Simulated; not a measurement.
# Ag6Sb2, PBE: a self-consistent calculation at fixed positions

Program: an electronic-structure code (development build), plane waves with its own PAW datasets. The cell is strained, with displaced atoms. It was generated, and needn't be a real material.

## Input

Lengths are in Å, energies in eV and positions fractional. Keys for the starting density, mixing and convergence are left out.

```yaml
crystal:
  lattice:
    - [5.842065, -0.104704, -0.101204]
    - [-0.084777, 4.900286, 0.04]
    - [-0.088532, 0.043217, 5.274661]
  atoms:
    - { symbol: Ag, position: [0.205804, 0.989843, 0.795882] }
    - { symbol: Ag, position: [0.706981, 0.024143, 0.856373] }
    - { symbol: Ag, position: [0.767049, 0.467991, 0.216939] }
    - { symbol: Ag, position: [0.245596, 0.50202, 0.177041] }
    - { symbol: Sb, position: [0.030658, 0.058616, 0.315152] }
    - { symbol: Sb, position: [0.47484, 0.47484, 0.641049] }
    - { symbol: Ag, position: [0.946113, 0.509165, 0.750222] }
    - { symbol: Ag, position: [0.509596, 0.986146, 0.315444] }
kpoints:
  mp_grid: { grid: [3, 4, 4], shift: [0.5, 0.5, 0.5] }
magnetization:
  spin_polarized: false
scf:
  occupations: { method: fermi_dirac }
  lower_state_search: "off"
hamiltonian:
  pseudopotentials: { kind: paw }
  xc: pbe
basis:
  ecutwfc: 420
```

## Result

- Free energy: -58510.9036 eV per cell, -7313.8630 eV per atom (its zero depends on the PAW datasets)
- Energy extrapolated to zero smearing: -58510.8694 eV per cell
- Valence electrons: 144
- k-points at the start of the run: 24
- Spin: not polarised

Electrons near each atom are the smooth valence density's integral over a sphere (radii in Å: Ag 1.40, Sb 1.40). The spheres may overlap, only waves up to 11 Å⁻¹ are summed, and the values aren't ionic charges.

| Atom | Electrons |
|---|---|
| Ag 1 | 18.12 |
| Ag 2 | 18.10 |
| Ag 3 | 18.19 |
| Ag 4 | 18.20 |
| Sb 5 | 13.22 |
| Sb 6 | 13.14 |
| Ag 7 | 18.13 |
| Ag 8 | 18.12 |

Long-wave Fourier components of the smooth valence density, as its integral over the cell times exp(-iG·r), in electrons:

| h k l | d, Å | Re | Im |
|---|---|---|---|
| 1 0 0 | 5.837 | 1.40 | 2.14 |
| 0 0 1 | 5.272 | 6.34 | -2.53 |
| 0 1 0 | 4.897 | -0.57 | -8.26 |
| 1 0 -1 | 3.980 | 8.78 | -5.68 |
| 1 0 1 | 3.848 | 6.45 | 11.3 |
| 1 -1 0 | 3.818 | -14.9 | -1.93 |
| 1 1 0 | 3.689 | -5.35 | -5.83 |
| 0 1 1 | 3.616 | -3.13 | 7.68 |
| 0 1 -1 | 3.561 | 4.05 | -6.88 |
| 1 -1 -1 | 3.143 | -18.6 | 4.09 |
| 1 -1 1 | 3.043 | 2.77 | 6.83 |
| 1 1 -1 | 3.036 | -0.23 | 6.70 |
| 1 1 1 | 3.009 | -5.58 | 8.65 |
| 2 0 0 | 2.918 | -7.36 | -5.23 |

This state isn't known to be the ground state.
